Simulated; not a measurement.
# Tm2O2Cl2, a composed functional: a self-consistent calculation at fixed positions

Program: an electronic-structure code (development build), plane waves with its own PAW datasets. The cell is a known structure type with other elements put in, at an estimated volume. It was generated, and needn't be a real material.

## Input

Lengths are in Å, energies in eV and positions fractional. Keys for the starting density, mixing and convergence are left out.

```yaml
crystal:
  lattice:
    - [3.874871, 0.0, 0.0]
    - [0.0, 3.874871, 0.0]
    - [0.0, 0.0, 6.513915]
  atoms:
    - { symbol: Tm, position: [0.0, 0.5, 0.18], spin: 2.0 }
    - { symbol: Tm, position: [0.5, 0.0, 0.82], spin: -2.0 }
    - { symbol: O, position: [0.0, 0.0, 0.0] }
    - { symbol: O, position: [0.5, 0.5, 0.0] }
    - { symbol: Cl, position: [0.0, 0.5, 0.64] }
    - { symbol: Cl, position: [0.5, 0.0, 0.36] }
kpoints:
  mp_grid: { grid: [5, 5, 3], shift: [0, 0, 0] }
magnetization:
  spin_polarized: true
scf:
  occupations: { method: fermi_dirac }
hamiltonian:
  pseudopotentials: { kind: paw }
  xc: { preset: r2scan0, exx: 0.337 }
basis:
  ecutwfc: 500
```

## Result

- Free energy: -29151.1515 eV per cell, -4858.5252 eV per atom (its zero depends on the PAW datasets)
- Energy extrapolated to zero smearing: -29151.1515 eV per cell
- Valence electrons: 72
- k-points at the start of the run: 12
- Spin: collinear
- Total spin moment of the cell: about 0.0 μB

Electrons near each atom are the smooth valence density's integral over a sphere (radii in Å: Tm 1.40, O 0.95, Cl 1.28). The spheres may overlap, only waves up to 11 Å⁻¹ are summed, and the values aren't ionic charges. The spin moments are the program's own, from other spheres that don't overlap.

| Atom | Electrons | Spin moment, μB |
|---|---|---|
| Tm 1 | 20.66 | 1.99 |
| Tm 2 | 20.66 | -1.99 |
| O 3 | 5.82 | 0.00 |
| O 4 | 5.82 | 0.00 |
| Cl 5 | 6.33 | 0.00 |
| Cl 6 | 6.33 | 0.00 |

Long-wave Fourier components of the smooth valence density, as its integral over the cell times exp(-iG·r), in electrons:

| h k l | d, Å | Re | Im |
|---|---|---|---|
| 0 0 1 | 6.514 | 21.4 | 0.00 |
| 0 1 1 | 3.330 | 0.00 | 23.5 |
| 0 1 -1 | 3.330 | 0.00 | -23.5 |
| 1 0 1 | 3.330 | 0.00 | -23.5 |
| 1 0 -1 | 3.330 | 0.00 | 23.5 |
| 0 0 2 | 3.257 | -12.4 | 0.00 |
| 1 1 0 | 2.740 | -26.9 | 0.00 |
| 1 -1 0 | 2.740 | -26.9 | 0.00 |
| 1 1 1 | 2.526 | -0.35 | -0.01 |
| 1 1 -1 | 2.526 | -0.35 | -0.01 |
| 1 -1 1 | 2.526 | -0.35 | 0.01 |
| 1 -1 -1 | 2.526 | -0.35 | 0.01 |
| 0 1 2 | 2.493 | -0.02 | 26.4 |
| 0 1 -2 | 2.493 | 0.02 | -26.4 |

This state isn't known to be the ground state. A hybrid can settle in a wrong state on a partly filled d or f shell, so these values are doubtful.
